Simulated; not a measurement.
# Mo6Al6B6, a composed functional: a self-consistent calculation at fixed positions

Program: an electronic-structure code (development build), plane waves with its own PAW datasets. The cell is a slab in vacuum. It was generated, and needn't be a real material.

## Input

Lengths are in Å, energies in eV and positions fractional. Keys for the starting density, mixing and convergence are left out.

```yaml
crystal:
  lattice:
    - [3.175737, 0.0, 0.0]
    - [1.435275, 7.154309, 0.0]
    - [0.0, 0.0, 21.14986]
  atoms:
    - { symbol: Mo, position: [0.055923, 0.860197, 0.110645] }
    - { symbol: Mo, position: [0.066818, 0.8827, 0.259805] }
    - { symbol: Mo, position: [0.983017, 0.922716, 0.400591] }
    - { symbol: Mo, position: [0.904654, 0.188617, 0.041966] }
    - { symbol: Mo, position: [0.911702, 0.199912, 0.17879] }
    - { symbol: Mo, position: [0.870343, 0.250832, 0.332507] }
    - { symbol: Al, position: [0.293578, 0.406527, 0.110752] }
    - { symbol: Al, position: [0.221361, 0.462035, 0.255989] }
    - { symbol: Al, position: [0.231595, 0.490351, 0.409576] }
    - { symbol: Al, position: [0.676078, 0.623393, 0.033081] }
    - { symbol: Al, position: [0.651226, 0.635379, 0.185253] }
    - { symbol: Al, position: [0.581913, 0.679642, 0.331444] }
    - { symbol: B, position: [0.482296, 0.084085, 0.114861] }
    - { symbol: B, position: [0.375462, 0.122137, 0.258708] }
    - { symbol: B, position: [0.354044, 0.164538, 0.408812] }
    - { symbol: B, position: [0.498403, 0.918553, 0.041252] }
    - { symbol: B, position: [0.450336, 0.959469, 0.179386] }
    - { symbol: B, position: [0.453908, 0.008541, 0.328843] }
kpoints:
  mp_grid: { grid: [6, 3, 1], shift: [0.5, 0.5, 0.0] }
magnetization:
  spin_polarized: false
scf:
  occupations: { method: fermi_dirac }
  lower_state_search: "off"
hamiltonian:
  pseudopotentials: { kind: paw }
  xc: { exchange: r2scan, correlation: pbesol }
basis:
  ecutwfc: 500
```

## Result

- Free energy: -34042.7239 eV per cell, -1891.2624 eV per atom (its zero depends on the PAW datasets)
- Energy extrapolated to zero smearing: -34042.5975 eV per cell
- Valence electrons: 120
- k-points at the start of the run: 9
- Spin: not polarised

Electrons near each atom are the smooth valence density's integral over a sphere (radii in Å: Mo 1.40, Al 1.40, B 1.15). The spheres may overlap, only waves up to 11 Å⁻¹ are summed, and the values aren't ionic charges.

| Atom | Electrons |
|---|---|
| Mo 1 | 13.19 |
| Mo 2 | 13.05 |
| Mo 3 | 12.65 |
| Mo 4 | 12.60 |
| Mo 5 | 13.11 |
| Mo 6 | 12.89 |
| Al 7 | 2.49 |
| Al 8 | 2.40 |
| Al 9 | 2.00 |
| Al 10 | 2.05 |
| Al 11 | 2.41 |
| Al 12 | 2.47 |
| B 13 | 3.58 |
| B 14 | 3.30 |
| B 15 | 2.78 |
| B 16 | 2.95 |
| B 17 | 3.47 |
| B 18 | 3.40 |

Long-wave Fourier components of the smooth valence density, as the integral over the cell of the density times exp(-iG·r), in electrons:

| h k l | d, Å | Re | Im |
|---|---|---|---|
| 0 0 1 | 21.150 | 15.6 | -83.3 |
| 0 0 2 | 10.575 | -14.2 | -6.34 |
| 0 1 0 | 7.154 | 39.2 | -12.2 |
| 0 0 3 | 7.050 | 11.6 | -21.8 |
| 0 1 1 | 6.777 | -3.23 | -32.1 |
| 0 1 -1 | 6.777 | 11.5 | 22.3 |
| 0 1 2 | 5.926 | -3.70 | -2.72 |
| 0 1 -2 | 5.926 | -3.29 | 2.66 |
| 0 0 4 | 5.287 | -13.8 | -10.8 |
| 0 1 3 | 5.022 | 0.24 | -17.3 |
| 0 1 -3 | 5.022 | 1.81 | 2.66 |
| 0 1 4 | 4.252 | -10.3 | -0.90 |
| 0 1 -4 | 4.252 | -1.14 | 0.02 |
| 0 0 5 | 4.230 | 3.91 | -2.71 |

This state isn't known to be the ground state.
